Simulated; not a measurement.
# NdClO4Bi2, a composed functional: a self-consistent calculation at fixed positions

Program: an electronic-structure code (development build), plane waves with its own PAW datasets. The cell is a known structure type with other elements put in, then strained and with its atoms displaced. It was generated, and needn't be a real material.

## Input

Lengths are in Å, energies in eV and positions fractional. Keys for the starting density, mixing and convergence are left out.

```yaml
crystal:
  lattice:
    - [4.088708, 0.04654, 0.0179]
    - [0.04654, 3.760138, -0.099503]
    - [0.041318, -0.229674, 9.001011]
  atoms:
    - { symbol: Nd, position: [0.011876, 0.997058, 0.000411] }
    - { symbol: Cl, position: [0.027426, 0.997449, 0.483424] }
    - { symbol: O, position: [0.520044, 0.98255, 0.856448] }
    - { symbol: O, position: [0.018454, 0.542932, 0.861629] }
    - { symbol: O, position: [0.515294, 0.015556, 0.175881] }
    - { symbol: O, position: [0.049179, 0.530841, 0.159504] }
    - { symbol: Bi, position: [0.424475, 0.512954, 0.718121] }
    - { symbol: Bi, position: [0.534464, 0.47246, 0.281503] }
kpoints:
  mp_grid: { grid: [5, 5, 2], shift: [0.0, 0.0, 0.5] }
magnetization:
  spin_polarized: false
scf:
  occupations: { method: methfessel_paxton, width: 0.0146 }
  lower_state_search: "off"
hamiltonian:
  pseudopotentials: { kind: paw }
  xc: { exchange: b88, correlation: pbe }
basis:
  ecutwfc: 420
```

## Result

- Free energy: -35599.4782 eV per cell, -4449.9348 eV per atom (its zero depends on the PAW datasets)
- Energy extrapolated to zero smearing: -35599.4779 eV per cell
- Valence electrons: 75
- k-points at the start of the run: 25
- Spin: not polarised

Electrons near each atom are the smooth valence density's integral over a sphere (radii in Å: Nd 1.40, Cl 1.28, O 0.95, Bi 1.40). The spheres may overlap, only waves up to 11 Å⁻¹ are summed, and the values aren't ionic charges.

| Atom | Electrons |
|---|---|
| Nd 1 | 11.73 |
| Cl 2 | 6.18 |
| O 3 | 5.67 |
| O 4 | 5.76 |
| O 5 | 5.78 |
| O 6 | 5.66 |
| Bi 7 | 12.74 |
| Bi 8 | 12.94 |

Long-wave Fourier components of the smooth valence density, as its integral over the cell times exp(-iG·r), in electrons:

| h k l | d, Å | Re | Im |
|---|---|---|---|
| 0 0 1 | 8.992 | 13.9 | -1.87 |
| 0 0 2 | 4.496 | -12.7 | 2.35 |
| 1 0 0 | 4.088 | -5.32 | -4.98 |
| 0 1 0 | 3.756 | -5.74 | 1.77 |
| 1 0 1 | 3.735 | 13.1 | 0.65 |
| 1 0 -1 | 3.707 | 2.67 | -0.67 |
| 0 1 -1 | 3.531 | 10.1 | 2.35 |
| 0 1 1 | 3.403 | 3.50 | 1.04 |
| 1 0 2 | 3.039 | 22.1 | 1.04 |
| 1 0 -2 | 3.010 | 27.6 | 0.68 |
| 0 0 3 | 2.997 | -4.90 | 3.30 |
| 0 1 -2 | 2.959 | 23.4 | -0.80 |
| 0 1 2 | 2.811 | 20.8 | 1.45 |
| 1 1 0 | 2.799 | 6.75 | 6.23 |

This state isn't known to be the ground state.
